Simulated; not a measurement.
# SnRb2I6, PBE: a self-consistent calculation at fixed positions

Program: an electronic-structure code (development build), plane waves with its own PAW datasets. The cell is a slab in vacuum. It was generated, and needn't be a real material.

## Input

Lengths are in Å, energies in eV and positions fractional. Keys for the starting density, mixing and convergence are left out.

```yaml
crystal:
  lattice:
    - [8.250529, 0.0, 0.0]
    - [4.33694, 6.821477, 0.0]
    - [0.0, 0.0, 22.22339743]
  atoms:
    - { symbol: Sn, position: [0.268884, 0.283854, 0.61752023] }
    - { symbol: Rb, position: [0.293506, 0.283013, 0.38612161] }
    - { symbol: Rb, position: [0.966652, 0.933788, 0.5393253] }
    - { symbol: I, position: [0.465518, 0.436985, 0.54074544] }
    - { symbol: I, position: [0.791236, 0.293084, 0.38670448] }
    - { symbol: I, position: [0.784332, 0.800805, 0.38735966] }
    - { symbol: I, position: [0.428203, 0.994231, 0.54989969] }
    - { symbol: I, position: [0.283109, 0.788472, 0.38247977] }
    - { symbol: I, position: [0.984716, 0.433795, 0.53634126] }
kpoints:
  mp_grid: { grid: [3, 3, 1], shift: [0.0, 0.5, 0.0] }
magnetization:
  spin_polarized: false
scf:
  occupations: { method: fermi_dirac }
  lower_state_search: "off"
hamiltonian:
  pseudopotentials: { kind: paw }
  xc: pbe
efield:
  axis: 3
  dipole_correction: true
basis:
  ecutwfc: 420
```

## Result

- Free energy: -57641.1290 eV per cell, -6404.5699 eV per atom (its zero depends on the PAW datasets)
- Energy extrapolated to zero smearing: -57640.9952 eV per cell
- Valence electrons: 134
- k-points at the start of the run: 5
- Spin: not polarised

Electrons near each atom are the smooth valence density's integral over a sphere (radii in Å: Sn 1.40, Rb 1.40, I 1.40). The spheres may overlap, only waves up to 11 Å⁻¹ are summed, and the values aren't ionic charges.

| Atom | Electrons |
|---|---|
| Sn 1 | 12.31 |
| Rb 2 | 7.42 |
| Rb 3 | 7.42 |
| I 4 | 15.07 |
| I 5 | 14.94 |
| I 6 | 14.98 |
| I 7 | 15.22 |
| I 8 | 14.95 |
| I 9 | 15.15 |

Long-wave Fourier components of the smooth valence density, as its integral over the cell times exp(-iG·r), in electrons:

| h k l | d, Å | Re | Im |
|---|---|---|---|
| 0 0 1 | 22.223 | -112 | -14.4 |
| 0 0 2 | 11.112 | 58.2 | 14.8 |
| 0 0 3 | 7.408 | -0.59 | 3.20 |
| 1 1 0 | 7.156 | -12.7 | -0.66 |
| 1 0 0 | 6.963 | -5.75 | -11.5 |
| 0 1 0 | 6.822 | -5.92 | -13.0 |
| 1 1 1 | 6.812 | 6.95 | -14.7 |
| 1 1 -1 | 6.812 | 15.5 | 16.1 |
| 1 0 1 | 6.644 | 20.2 | 4.28 |
| 1 0 -1 | 6.644 | -9.75 | 14.5 |
| 0 1 1 | 6.521 | 21.1 | 7.41 |
| 0 1 -1 | 6.521 | -9.01 | 15.7 |
| 1 1 2 | 6.017 | -1.57 | 22.2 |
| 1 1 -2 | 6.017 | -13.1 | -23.6 |

This state isn't known to be the ground state.
